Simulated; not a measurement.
# Mg4Sb4Eu2, r2SCAN +U: a self-consistent calculation at fixed positions

Program: an electronic-structure code (development build), plane waves with its own PAW datasets. The cell matches entry 7222675 of the Crystallography Open Database, at 1.041 times its volume per atom.

## Input

Lengths are in Å, energies in eV and positions fractional. Keys for the starting density, mixing and convergence are left out.

```yaml
crystal:
  lattice:
    - [4.75875825, 0.0, 0.0]
    - [-2.37937912, 4.12120627, 0.0]
    - [0.0, 0.0, 15.65778433]
  atoms:
    - { symbol: Mg, position: [0.3333, 0.6667, 0.3154], spin: 0.0 }
    - { symbol: Mg, position: [0.3333, 0.6667, 0.8154], spin: 0.0 }
    - { symbol: Mg, position: [0.6667, 0.3333, 0.1846], spin: 0.0 }
    - { symbol: Mg, position: [0.6667, 0.3333, 0.6846], spin: 0.0 }
    - { symbol: Sb, position: [0.6667, 0.3333, 0.37355], spin: 0.0 }
    - { symbol: Sb, position: [0.6667, 0.3333, 0.87355], spin: 0.0 }
    - { symbol: Sb, position: [0.3333, 0.6667, 0.12645], spin: 0.0 }
    - { symbol: Sb, position: [0.3333, 0.6667, 0.62645], spin: 0.0 }
    - { symbol: Eu, position: [0.0, 0.0, 0.0], spin: 7.0 }
    - { symbol: Eu, position: [0.0, 0.0, 0.5], spin: -7.0 }
kpoints:
  mp_grid: { grid: [5, 5, 2], shift: [0.0, 0.0, 0.0] }
magnetization:
  spin_polarized: true
scf:
  occupations: { method: methfessel_paxton, width: 0.023 }
hamiltonian:
  pseudopotentials: { kind: paw }
  xc: r2scan
  hubbard:
    projectors: all-electron-ortho-atomic
    sites: [{ species: Eu, l: f, u_eff: 4.71 }]
basis:
  ecutwfc: 500
```

## Result

- Free energy: -51271.4480 eV per cell, -5127.1448 eV per atom (its zero depends on the PAW datasets)
- Energy extrapolated to zero smearing: -51271.4480 eV per cell
- Valence electrons: 134
- k-points at the start of the run: 18
- Spin: collinear
- Total spin moment of the cell: about 0.0 μB

Electrons near each atom are the smooth valence density's integral over a sphere (radii in Å: Mg 1.40, Sb 1.40, Eu 1.40). The spheres may overlap, only waves up to 11 Å⁻¹ are summed, and the values aren't ionic charges. The spin moments are the program's own, from other spheres that don't overlap.

| Atom | Electrons | Spin moment, μB |
|---|---|---|
| Mg 1 | 8.81 | 0.01 |
| Mg 2 | 8.81 | -0.01 |
| Mg 3 | 8.81 | -0.01 |
| Mg 4 | 8.81 | 0.01 |
| Sb 5 | 13.27 | 0.02 |
| Sb 6 | 13.27 | -0.02 |
| Sb 7 | 13.27 | -0.02 |
| Sb 8 | 13.27 | 0.02 |
| Eu 9 | 14.79 | 6.99 |
| Eu 10 | 14.79 | -6.99 |

Long-wave Fourier components of the smooth valence density, as its integral over the cell times exp(-iG·r), in electrons:

| h k l | d, Å | Re | Im |
|---|---|---|---|
| 0 0 2 | 7.829 | 4.31 | 0.00 |
| 1 0 0 | 4.121 | -14.0 | 0.00 |
| 0 1 0 | 4.121 | -14.0 | 0.00 |
| 1 -1 0 | 4.121 | -14.0 | 0.00 |
| 0 0 4 | 3.914 | -22.0 | 0.00 |
| 1 0 2 | 3.647 | 16.8 | 0.00 |
| 1 0 -2 | 3.647 | 50.0 | 0.00 |
| 0 1 2 | 3.647 | 50.0 | 0.00 |
| 0 1 -2 | 3.647 | 16.8 | 0.00 |
| 1 -1 2 | 3.647 | 50.0 | 0.00 |
| 1 -1 -2 | 3.647 | 16.8 | 0.00 |
| 1 0 4 | 2.838 | 13.9 | 0.00 |
| 1 0 -4 | 2.838 | 59.3 | 0.00 |
| 0 1 4 | 2.838 | 59.3 | 0.00 |

This state isn't known to be the ground state.
